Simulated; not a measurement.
# O6Sr2CuTe, PBE: a self-consistent calculation at fixed positions

Program: an electronic-structure code (development build), plane waves with its own PAW datasets. The cell is strained, with displaced atoms. It was generated, and needn't be a real material.

## Input

Lengths are in Å, energies in eV and positions fractional. Keys for the starting density, mixing and convergence are left out.

```yaml
crystal:
  lattice:
    - [0.08537, 5.362715, 0.094778]
    - [5.238785, 0.08537, 0.018355]
    - [2.64777, 2.650165, -3.948399]
  atoms:
    - { symbol: O, position: [0.195983, 0.297177, 0.029881] }
    - { symbol: O, position: [0.294776, 0.792251, 0.966823] }
    - { symbol: O, position: [0.775223, 0.701436, 0.004039] }
    - { symbol: O, position: [0.74476, 0.192313, 0.996619] }
    - { symbol: O, position: [0.290484, 0.286424, 0.447705] }
    - { symbol: O, position: [0.716736, 0.70234, 0.542131] }
    - { symbol: Sr, position: [0.711294, 0.240072, 0.517958] }
    - { symbol: Sr, position: [0.23177, 0.777813, 0.542831] }
    - { symbol: Cu, position: [0.981625, 0.008255, 0.027676] }
    - { symbol: Te, position: [0.49049, 0.472146, 0.00791] }
kpoints:
  mp_grid: { grid: [4, 4, 5], shift: [0.0, 0.0, 0.5] }
magnetization:
  spin_polarized: false
scf:
  occupations: { method: fermi_dirac }
  lower_state_search: "off"
hamiltonian:
  pseudopotentials: { kind: paw }
  xc: pbe
basis:
  ecutwfc: 420
```

## Result

- Free energy: -24097.3618 eV per cell, -2409.7362 eV per atom (its zero depends on the PAW datasets)
- Energy extrapolated to zero smearing: -24097.3210 eV per cell
- Valence electrons: 91
- k-points at the start of the run: 42
- Spin: not polarised

Electrons near each atom are the smooth valence density's integral over a sphere (radii in Å: O 0.95, Sr 1.40, Cu 1.40, Te 1.40). The spheres may overlap, only waves up to 11 Å⁻¹ are summed, and the values aren't ionic charges.

| Atom | Electrons |
|---|---|
| O 1 | 5.92 |
| O 2 | 5.82 |
| O 3 | 5.79 |
| O 4 | 5.97 |
| O 5 | 5.90 |
| O 6 | 5.83 |
| Sr 7 | 8.21 |
| Sr 8 | 8.20 |
| Cu 9 | 20.06 |
| Te 10 | 16.11 |

Long-wave Fourier components of the smooth valence density, as its integral over the cell times exp(-iG·r), in electrons:

| h k l | d, Å | Re | Im |
|---|---|---|---|
| 1 0 0 | 4.529 | 2.12 | 1.57 |
| 0 1 0 | 4.395 | 3.70 | -2.85 |
| 1 0 1 | 4.381 | 6.94 | -1.11 |
| 0 1 1 | 4.370 | -0.19 | -3.62 |
| 0 0 1 | 4.003 | 25.4 | -1.19 |
| 1 1 1 | 3.807 | 24.2 | 1.97 |
| 1 -1 0 | 3.687 | 23.5 | 0.51 |
| 1 1 0 | 2.801 | 22.1 | 2.39 |
| 1 -1 -1 | 2.740 | 19.4 | 12.0 |
| 1 1 2 | 2.718 | 20.4 | -3.15 |
| 1 -1 1 | 2.685 | 21.3 | -0.59 |
| 2 0 1 | 2.679 | 22.2 | 3.06 |
| 0 2 1 | 2.618 | 22.6 | -3.55 |
| 1 0 -1 | 2.424 | 9.32 | 3.55 |

This state isn't known to be the ground state.
